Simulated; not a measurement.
# Rb2Li2Cr2O8, PBE: a self-consistent calculation at fixed positions

Program: an electronic-structure code (development build), plane waves with its own PAW datasets. The cell is strained, with displaced atoms. It was generated, and needn't be a real material.

## Input

Lengths are in Å, energies in eV and positions fractional. Keys for the starting density, mixing and convergence are left out.

```yaml
crystal:
  lattice:
    - [5.374959, 0.002157, 0.003089]
    - [-2.685612, 4.653417, -0.002141]
    - [0.005246, -0.00117, 9.122566]
  atoms:
    - { symbol: Rb, position: [0.997777, 0.002864, 0.000747] }
    - { symbol: Rb, position: [0.995231, 0.996764, 0.499464] }
    - { symbol: Li, position: [0.336349, 0.663273, 0.18304] }
    - { symbol: Li, position: [0.677921, 0.330779, 0.686473] }
    - { symbol: Cr, position: [0.341384, 0.675121, 0.790487] }
    - { symbol: Cr, position: [0.667263, 0.339503, 0.292817] }
    - { symbol: O, position: [0.329401, 0.670592, 0.973059] }
    - { symbol: O, position: [0.689367, 0.347277, 0.475369] }
    - { symbol: O, position: [0.378821, 0.360615, 0.241708] }
    - { symbol: O, position: [0.649327, 0.042582, 0.243779] }
    - { symbol: O, position: [0.966775, 0.612773, 0.243315] }
    - { symbol: O, position: [0.374221, 0.389957, 0.744701] }
    - { symbol: O, position: [0.027294, 0.656078, 0.738766] }
    - { symbol: O, position: [0.611281, 0.953218, 0.7313] }
kpoints:
  mp_grid: { grid: [4, 4, 2], shift: [0.0, 0.0, 0.0] }
magnetization:
  spin_polarized: false
scf:
  occupations: { method: fermi_dirac }
  lower_state_search: "off"
hamiltonian:
  pseudopotentials: { kind: paw }
  xc: pbe
basis:
  ecutwfc: 420
```

## Result

- Free energy: -18247.8049 eV per cell, -1303.4146 eV per atom (its zero depends on the PAW datasets)
- Energy extrapolated to zero smearing: -18247.8049 eV per cell
- Valence electrons: 100
- k-points at the start of the run: 20
- Spin: not polarised

Electrons near each atom are the smooth valence density's integral over a sphere (radii in Å: Rb 1.40, Li 1.40, Cr 1.40, O 0.95). The spheres may overlap, only waves up to 11 Å⁻¹ are summed, and the values aren't ionic charges.

| Atom | Electrons |
|---|---|
| Rb 1 | 7.46 |
| Rb 2 | 7.46 |
| Li 3 | 3.85 |
| Li 4 | 3.90 |
| Cr 5 | 16.79 |
| Cr 6 | 16.98 |
| O 7 | 5.69 |
| O 8 | 5.68 |
| O 9 | 5.69 |
| O 10 | 5.74 |
| O 11 | 5.74 |
| O 12 | 5.67 |
| O 13 | 5.66 |
| O 14 | 5.80 |

Long-wave Fourier components of the smooth valence density, as the integral over the cell of the density times exp(-iG·r), in electrons:

| h k l | d, Å | Re | Im |
|---|---|---|---|
| 0 0 1 | 9.123 | -0.68 | 0.05 |
| 1 0 0 | 4.656 | -10.4 | 1.38 |
| 0 1 0 | 4.654 | -11.1 | 1.34 |
| 1 -1 0 | 4.653 | -10.1 | -0.23 |
| 0 0 2 | 4.561 | -32.1 | 7.52 |
| 1 0 1 | 4.149 | 18.3 | -17.2 |
| 1 -1 1 | 4.147 | -18.3 | 15.1 |
| 0 1 -1 | 4.146 | 21.1 | 13.3 |
| 1 0 -1 | 4.146 | -19.4 | -14.7 |
| 0 1 1 | 4.146 | -20.3 | 15.6 |
| 1 -1 -1 | 4.143 | 19.3 | 14.7 |
| 1 0 2 | 3.260 | 19.2 | -4.40 |
| 1 -1 2 | 3.259 | 17.3 | -3.46 |
| 0 1 -2 | 3.258 | 17.7 | 4.50 |

This state isn't known to be the ground state. Spin polarisation was switched off, and a magnetic state may lie much lower.
